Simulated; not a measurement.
# O2SNd2, PBE +U: a self-consistent calculation at fixed positions

Program: an electronic-structure code (development build), plane waves with its own PAW datasets. The cell is a known structure type with other elements put in, then strained and with its atoms displaced. It was generated, and needn't be a real material.

## Input

Lengths are in Å, energies in eV and positions fractional. Keys for the starting density, mixing and convergence are left out.

```yaml
crystal:
  lattice:
    - [1.797929, 3.340317, 0.159816]
    - [-1.946897, 3.426324, 0.11021]
    - [0.087169, 0.273951, 7.367118]
  atoms:
    - { symbol: O, position: [0.263745, 0.4224, 0.605389] }
    - { symbol: O, position: [0.736991, 0.620828, 0.412472] }
    - { symbol: S, position: [0.053551, 0.941545, 0.976313] }
    - { symbol: Nd, position: [0.369244, 0.362337, 0.264775], spin: 3.0 }
    - { symbol: Nd, position: [0.593952, 0.716079, 0.71996], spin: -3.0 }
kpoints:
  mp_grid: { grid: [6, 5, 3], shift: [0.0, 0.0, 0.0] }
magnetization:
  spin_polarized: true
scf:
  occupations: { method: tetrahedron }
hamiltonian:
  pseudopotentials: { kind: paw }
  xc: pbe
  hubbard:
    projectors: all-electron-ortho-atomic
    sites: [{ species: Nd, l: f, u_eff: 3.01 }]
basis:
  ecutwfc: 420
```

## Result

- Free energy: -16706.0325 eV per cell, -3341.2065 eV per atom (its zero depends on the PAW datasets)
- Valence electrons: 46
- k-points at the start of the run: 46
- Spin: collinear
- Total spin moment of the cell: about 0.0 μB

Electrons near each atom are the smooth valence density's integral over a sphere (radii in Å: O 0.95, S 1.32, Nd 1.40). The spheres may overlap, only waves up to 11 Å⁻¹ are summed, and the values aren't ionic charges. The spin moments are the program's own, from other spheres that don't overlap.

| Atom | Electrons | Spin moment, μB |
|---|---|---|
| O 1 | 5.67 | 0.01 |
| O 2 | 5.66 | -0.04 |
| S 3 | 5.48 | -0.01 |
| Nd 4 | 11.47 | 2.87 |
| Nd 5 | 11.67 | -2.85 |

Long-wave Fourier components of the smooth valence density, as the integral over the cell of the density times exp(-iG·r), in electrons:

| h k l | d, Å | Re | Im |
|---|---|---|---|
| 0 0 1 | 7.348 | -7.63 | 1.24 |
| 0 0 2 | 3.674 | -8.53 | -0.86 |
| 1 1 0 | 3.373 | -5.40 | 1.27 |
| 0 1 0 | 3.338 | -11.3 | 3.88 |
| 1 0 0 | 3.209 | -8.78 | -2.26 |
| 1 1 1 | 3.160 | 16.1 | -0.53 |
| 0 1 1 | 3.055 | 0.67 | 1.81 |
| 0 1 -1 | 3.023 | 17.8 | -3.25 |
| 1 0 1 | 3.009 | 1.63 | -2.04 |
| 1 1 -1 | 2.979 | -0.94 | 1.14 |
| 1 0 -1 | 2.877 | 7.01 | -0.77 |
| 1 1 2 | 2.587 | 6.56 | -0.62 |
| 1 0 2 | 2.493 | 3.27 | 2.68 |
| 0 1 2 | 2.488 | 1.79 | 1.66 |

This state isn't known to be the ground state. An open f shell has many self-consistent states, and a run often ends in a higher one.
